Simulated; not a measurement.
# PtV3, ωPBEh: a self-consistent calculation at fixed positions

Program: an electronic-structure code (development build), plane waves with its own PAW datasets. The cell is strained, with displaced atoms. It was generated, and needn't be a real material.

## Input

Lengths are in Å, energies in eV and positions fractional. Keys for the starting density, mixing and convergence are left out.

```yaml
crystal:
  lattice:
    - [3.897654, -0.021756, -0.089711]
    - [-0.021756, 3.898749, 0.08494]
    - [-0.089711, 0.08494, 3.982042]
  atoms:
    - { symbol: Pt, position: [0.012408, 0.996714, 0.00529], spin: 0.0 }
    - { symbol: V, position: [0.004513, 0.49685, 0.498533], spin: 2.0 }
    - { symbol: V, position: [0.495851, 0.009583, 0.502085], spin: 2.0 }
    - { symbol: V, position: [0.496714, 0.493841, 0.995595], spin: 2.0 }
kpoints:
  mp_grid: { grid: [5, 5, 5], shift: [0, 0, 0] }
magnetization:
  spin_polarized: true
scf:
  occupations: { method: fermi_dirac }
hamiltonian:
  pseudopotentials: { kind: paw }
  xc: wpbeh
basis:
  ecutwfc: 420
```

## Result

- Free energy: -21251.0706 eV per cell, -5312.7677 eV per atom (its zero depends on the PAW datasets)
- Energy extrapolated to zero smearing: -21251.0399 eV per cell
- Valence electrons: 57
- k-points at the start of the run: 63
- Spin: collinear
- Total spin moment of the cell: about 2.7 μB

Electrons near each atom are the smooth valence density's integral over a sphere (radii in Å: Pt 1.40, V 1.40). The spheres may overlap, only waves up to 11 Å⁻¹ are summed, and the values aren't ionic charges. The spin moments are the program's own, from other spheres that don't overlap.

| Atom | Electrons | Spin moment, μB |
|---|---|---|
| Pt 1 | 17.21 | 0.09 |
| V 2 | 12.21 | 2.12 |
| V 3 | 12.18 | -1.73 |
| V 4 | 12.17 | 1.86 |

Long-wave Fourier components of the smooth valence density, as its integral over the cell times exp(-iG·r), in electrons:

| h k l | d, Å | Re | Im |
|---|---|---|---|
| 0 0 1 | 3.976 | 3.44 | -0.14 |
| 0 1 0 | 3.896 | 3.45 | -0.90 |
| 1 0 0 | 3.894 | 3.43 | -1.78 |
| 1 0 -1 | 2.847 | 2.34 | 0.21 |
| 0 1 1 | 2.844 | 2.43 | 0.17 |
| 1 -1 0 | 2.768 | 2.22 | -1.43 |
| 1 1 0 | 2.741 | 2.17 | 0.23 |
| 0 1 -1 | 2.725 | 2.24 | 0.90 |
| 1 0 1 | 2.721 | 2.10 | -1.22 |
| 1 -1 -1 | 2.341 | 28.2 | -0.55 |
| 1 1 -1 | 2.259 | 27.0 | -0.24 |
| 1 1 1 | 2.255 | 27.0 | -0.44 |
| 1 -1 1 | 2.208 | 26.2 | -0.70 |
| 0 0 2 | 1.988 | 23.2 | -0.15 |

This state isn't known to be the ground state.
